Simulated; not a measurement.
# TeClS3Cu3Br, a composed functional: a self-consistent calculation at fixed positions

Program: an electronic-structure code (development build), plane waves with its own PAW datasets. The cell is a crystal's, with a point defect. It was generated, and needn't be a real material.

## Input

Lengths are in Å, energies in eV and positions fractional. Keys for the starting density, mixing and convergence are left out.

```yaml
crystal:
  lattice:
    - [3.973628, 2.313073, 3.68917]
    - [-4.122238, 2.408315, 3.788557]
    - [0.008177, -4.677597, 3.712024]
  atoms:
    - { symbol: Te, position: [0.252269, 0.220276, 0.27624] }
    - { symbol: Cl, position: [0.501502, 0.582689, 0.556646] }
    - { symbol: S, position: [0.940683, 0.453356, 0.980652] }
    - { symbol: S, position: [0.987861, 0.974765, 0.476208] }
    - { symbol: S, position: [0.458954, 0.984254, 0.974761] }
    - { symbol: Cu, position: [0.78542, 0.214407, 0.796253] }
    - { symbol: Cu, position: [0.758367, 0.782267, 0.198869] }
    - { symbol: Cu, position: [0.200876, 0.750225, 0.752078] }
    - { symbol: Br, position: [0.244687, 0.248026, 0.735044] }
kpoints:
  mp_grid: { grid: [3, 3, 3], shift: [0.5, 0.0, 0.5] }
magnetization:
  spin_polarized: false
scf:
  occupations: { method: fermi_dirac, width: 0.082 }
  lower_state_search: "off"
hamiltonian:
  pseudopotentials: { kind: paw }
  xc: { exchange: { rpw86: 0.82, b88: 0.18 }, correlation: pbe }
basis:
  ecutwfc: 420
```

## Result

- Free energy: -33622.5366 eV per cell, -3735.8374 eV per atom (its zero depends on the PAW datasets)
- Energy extrapolated to zero smearing: -33622.4768 eV per cell
- Valence electrons: 105
- k-points at the start of the run: 14
- Spin: not polarised

Electrons near each atom are the smooth valence density's integral over a sphere (radii in Å: Te 1.40, Cl 1.28, S 1.32, Cu 1.40, Br 1.40). The spheres may overlap, only waves up to 11 Å⁻¹ are summed, and the values aren't ionic charges.

| Atom | Electrons |
|---|---|
| Te 1 | 13.94 |
| Cl 2 | 6.22 |
| S 3 | 5.27 |
| S 4 | 5.28 |
| S 5 | 5.28 |
| Cu 6 | 18.34 |
| Cu 7 | 18.11 |
| Cu 8 | 18.33 |
| Br 9 | 6.24 |

Long-wave Fourier components of the smooth valence density, as its integral over the cell times exp(-iG·r), in electrons:

| h k l | d, Å | Re | Im |
|---|---|---|---|
| 0 1 0 | 6.056 | 9.84 | 1.64 |
| 0 0 1 | 5.937 | 7.27 | 12.5 |
| 1 0 0 | 5.855 | 8.85 | 0.00 |
| 0 1 1 | 4.394 | 8.54 | -4.49 |
| 1 1 0 | 4.394 | 1.44 | 1.32 |
| 1 0 1 | 4.338 | 10.8 | 17.6 |
| 0 1 -1 | 4.100 | -4.42 | 2.97 |
| 1 -1 0 | 4.046 | 1.86 | 3.43 |
| 1 0 -1 | 4.018 | -6.49 | 6.38 |
| 1 1 1 | 3.729 | -12.2 | 51.0 |
| 1 1 -1 | 3.363 | -8.44 | -49.8 |
| 1 -1 1 | 3.354 | -15.9 | -47.8 |
| 1 -1 -1 | 3.333 | -11.5 | 48.8 |
| 0 2 0 | 3.028 | -43.8 | -4.32 |

This state isn't known to be the ground state.
